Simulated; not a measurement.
# YbPd2Si2, PBE +U: a self-consistent calculation at fixed positions

Program: an electronic-structure code (development build), plane waves with its own PAW datasets. The cell matches entry 1538947 of the Crystallography Open Database, at 0.983 times its volume per atom.

## Input

Lengths are in Å, energies in eV and positions fractional. Keys for the starting density, mixing and convergence are left out.

```yaml
crystal:
  lattice:
    - [-2.03739145, 2.03739145, 4.9115154]
    - [2.03739145, -2.03739145, 4.9115154]
    - [2.03739145, 2.03739145, -4.9115154]
  atoms:
    - { symbol: Yb, position: [0.0, 0.0, 0.0] }
    - { symbol: Pd, position: [0.75, 0.25, 0.5] }
    - { symbol: Pd, position: [0.25, 0.75, 0.5] }
    - { symbol: Si, position: [0.375, 0.375, 0.0] }
    - { symbol: Si, position: [0.625, 0.625, 0.0] }
kpoints:
  mp_grid: { grid: [5, 5, 6], shift: [0.0, 0.0, 0.5] }
magnetization:
  spin_polarized: true
scf:
  occupations: { method: fermi_dirac }
hamiltonian:
  pseudopotentials: { kind: paw }
  xc: pbe
  hubbard:
    projectors: all-electron-ortho-atomic
    sites:
      - { species: Pd, l: d, u_eff: 2.5 }
      - { species: Yb, l: f, u_eff: 2.18 }
basis:
  ecutwfc: 420
```

## Result

- Free energy: -29014.3584 eV per cell, -5802.8717 eV per atom (its zero depends on the PAW datasets)
- Energy extrapolated to zero smearing: -29014.2994 eV per cell
- Valence electrons: 68
- k-points at the start of the run: 45
- Spin: collinear, with every site's spin moment under 0.01 μB

Electrons near each atom are the smooth valence density's integral over a sphere (radii in Å: Yb 1.40, Pd 1.40, Si 1.40). The spheres may overlap, only waves up to 11 Å⁻¹ are summed, and the values aren't ionic charges.

| Atom | Electrons |
|---|---|
| Yb 1 | 22.08 |
| Pd 2 | 17.77 |
| Pd 3 | 17.77 |
| Si 4 | 3.83 |
| Si 5 | 3.83 |

Long-wave Fourier components of the smooth valence density, as its integral over the cell times exp(-iG·r), in electrons:

| h k l | d, Å | Re | Im |
|---|---|---|---|
| 1 1 -1 | 4.912 | -9.93 | 0.00 |
| 1 0 -1 | 3.764 | 16.0 | 0.00 |
| 0 1 0 | 3.764 | 16.0 | 0.00 |
| 0 1 -1 | 3.764 | 16.0 | 0.00 |
| 1 0 0 | 3.764 | 16.0 | 0.00 |
| 0 0 1 | 2.881 | -4.67 | 0.00 |
| 1 -1 0 | 2.881 | -4.68 | 0.00 |
| 2 1 -2 | 2.552 | 15.6 | 0.00 |
| 1 2 -2 | 2.552 | 15.6 | 0.00 |
| 1 2 -1 | 2.552 | 15.6 | 0.00 |
| 2 1 -1 | 2.552 | 15.6 | 0.00 |
| 1 1 -2 | 2.485 | 34.1 | 0.00 |
| 2 0 -1 | 2.485 | 34.1 | 0.00 |
| 0 2 -1 | 2.485 | 34.1 | 0.00 |

This state isn't known to be the ground state.
